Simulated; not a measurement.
# NaNiS2O8, a composed functional: a self-consistent calculation at fixed positions

Program: an electronic-structure code (development build), plane waves with its own PAW datasets. The cell is a known structure type with other elements put in, at an estimated volume. It was generated, and needn't be a real material.

## Input

Lengths are in Å, energies in eV and positions fractional. Keys for the starting density, mixing and convergence are left out.

```yaml
crystal:
  lattice:
    - [4.055457, 2.672926, 0.0]
    - [4.055457, -2.672926, 0.0]
    - [0.301053, 0.0, -7.064891]
  atoms:
    - { symbol: Na, position: [0.0, 0.0, 0.5] }
    - { symbol: Ni, position: [0.0, 0.0, 0.0] }
    - { symbol: S, position: [0.3652, 0.3652, 0.77589] }
    - { symbol: S, position: [0.6348, 0.6348, 0.22411] }
    - { symbol: O, position: [0.2362, 0.2362, 0.9565] }
    - { symbol: O, position: [0.7638, 0.7638, 0.0435] }
    - { symbol: O, position: [0.2862, 0.2862, 0.5754] }
    - { symbol: O, position: [0.7138, 0.7138, 0.4246] }
    - { symbol: O, position: [0.7285, 0.2359, 0.7952] }
    - { symbol: O, position: [0.7641, 0.2715, 0.2048] }
    - { symbol: O, position: [0.2715, 0.7641, 0.2048] }
    - { symbol: O, position: [0.2359, 0.7285, 0.7952] }
kpoints:
  mp_grid: { grid: [4, 4, 3], shift: [0.5, 0.5, 0.5] }
magnetization:
  spin_polarized: false
scf:
  occupations: { method: methfessel_paxton, width: 0.0176 }
  lower_state_search: "off"
hamiltonian:
  pseudopotentials: { kind: paw }
  xc:
    exchange: { pbe: { weight: 1.0, kappa: 1.048, mu: 0.1266 } }
    correlation: lyp
basis:
  ecutwfc: 420
```

## Result

- Free energy: -13528.0566 eV per cell, -1127.3380 eV per atom (its zero depends on the PAW datasets)
- Energy extrapolated to zero smearing: -13528.0566 eV per cell
- Valence electrons: 87
- k-points at the start of the run: 16
- Spin: not polarised

Electrons near each atom are the smooth valence density's integral over a sphere (radii in Å: Na 1.40, Ni 1.38, S 1.32, O 0.95). The spheres may overlap, only waves up to 11 Å⁻¹ are summed, and the values aren't ionic charges.

| Atom | Electrons |
|---|---|
| Na 1 | 8.28 |
| Ni 2 | 18.06 |
| S 3 | 7.77 |
| S 4 | 7.77 |
| O 5 | 5.72 |
| O 6 | 5.72 |
| O 7 | 5.69 |
| O 8 | 5.69 |
| O 9 | 5.70 |
| O 10 | 5.70 |
| O 11 | 5.70 |
| O 12 | 5.70 |

Long-wave Fourier components of the smooth valence density, as its integral over the cell times exp(-iG·r), in electrons:

| h k l | d, Å | Re | Im |
|---|---|---|---|
| 0 0 1 | 7.065 | 17.3 | 0.00 |
| 0 1 0 | 4.462 | 16.1 | 0.00 |
| 1 0 0 | 4.462 | 16.1 | 0.00 |
| 1 1 0 | 4.052 | 22.0 | 0.00 |
| 0 1 1 | 3.813 | 21.2 | 0.00 |
| 1 0 1 | 3.813 | 21.2 | 0.00 |
| 0 1 -1 | 3.733 | -2.15 | 0.00 |
| 1 0 -1 | 3.733 | -2.15 | 0.00 |
| 1 1 1 | 3.581 | -0.20 | 0.00 |
| 0 0 2 | 3.532 | 13.6 | 0.00 |
| 1 1 -1 | 3.452 | 21.6 | 0.00 |
| 0 1 2 | 2.802 | 20.2 | 0.00 |
| 1 0 2 | 2.802 | 20.2 | 0.00 |
| 0 1 -2 | 2.739 | 22.8 | 0.00 |

This state isn't known to be the ground state.
